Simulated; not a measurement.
# Cu2Au2, PBE0: a self-consistent calculation at fixed positions

Program: an electronic-structure code (development build), plane waves with its own PAW datasets. The cell matches entry 1510113 of the Crystallography Open Database, at 1.005 times its volume per atom.

## Input

Lengths are in Å, energies in eV and positions fractional. Keys for the starting density, mixing and convergence are left out.

```yaml
crystal:
  lattice:
    - [3.981524, 0.0, 0.0]
    - [0.0, 3.981524, 0.0]
    - [0.0, 0.0, 3.691048]
  atoms:
    - { symbol: Cu, position: [0.0, 0.5, 0.5], spin: 1.0 }
    - { symbol: Cu, position: [0.5, 0.0, 0.5], spin: -1.0 }
    - { symbol: Au, position: [0.5, 0.5, 0.0], spin: 0.0 }
    - { symbol: Au, position: [0.0, 0.0, 0.0], spin: 0.0 }
kpoints:
  mp_grid: { grid: [3, 3, 3], shift: [0, 0, 0] }
magnetization:
  spin_polarized: true
scf:
  occupations: { method: fermi_dirac }
hamiltonian:
  pseudopotentials: { kind: paw }
  xc: pbe0
basis:
  ecutwfc: 420
```

## Result

The hybrid ran on the mesh above. Its free energy and density were then corrected to a 5×5×5 mesh, by adding the change that a PBE run showed between the two meshes.

- Free energy: -39547.5679 eV per cell, -9886.8920 eV per atom (its zero depends on the PAW datasets)
- Valence electrons: 76
- k-points at the start of the run: 6
- Spin: collinear
- Total spin moment of the cell: about 0.3 μB

Electrons near each atom are the smooth valence density's integral over a sphere (radii in Å: Cu 1.40, Au 1.40). The spheres may overlap, only waves up to 11 Å⁻¹ are summed, and the values aren't ionic charges. The spin moments are the program's own, from other spheres that don't overlap.

| Atom | Electrons | Spin moment, μB |
|---|---|---|
| Cu 1 | 18.54 | 0.05 |
| Cu 2 | 18.54 | 0.05 |
| Au 3 | 18.02 | 0.04 |
| Au 4 | 18.02 | 0.04 |

Long-wave Fourier components of the smooth valence density, as its integral over the cell times exp(-iG·r), in electrons:

| h k l | d, Å | Re | Im |
|---|---|---|---|
| 0 0 1 | 3.691 | -4.33 | 0.00 |
| 1 1 0 | 2.815 | -6.30 | 0.00 |
| 1 -1 0 | 2.815 | -6.30 | 0.00 |
| 1 1 1 | 2.239 | 41.6 | 0.00 |
| 1 1 -1 | 2.239 | 41.6 | 0.00 |
| 1 -1 1 | 2.239 | 41.6 | 0.00 |
| 1 -1 -1 | 2.239 | 41.6 | 0.00 |
| 0 2 0 | 1.991 | 36.8 | 0.00 |
| 2 0 0 | 1.991 | 36.8 | 0.00 |
| 0 0 2 | 1.845 | 33.7 | 0.00 |
| 0 2 1 | 1.752 | -9.49 | 0.00 |
| 0 2 -1 | 1.752 | -9.49 | 0.00 |
| 2 0 1 | 1.752 | -9.49 | 0.00 |
| 2 0 -1 | 1.752 | -9.49 | 0.00 |

This state isn't known to be the ground state.
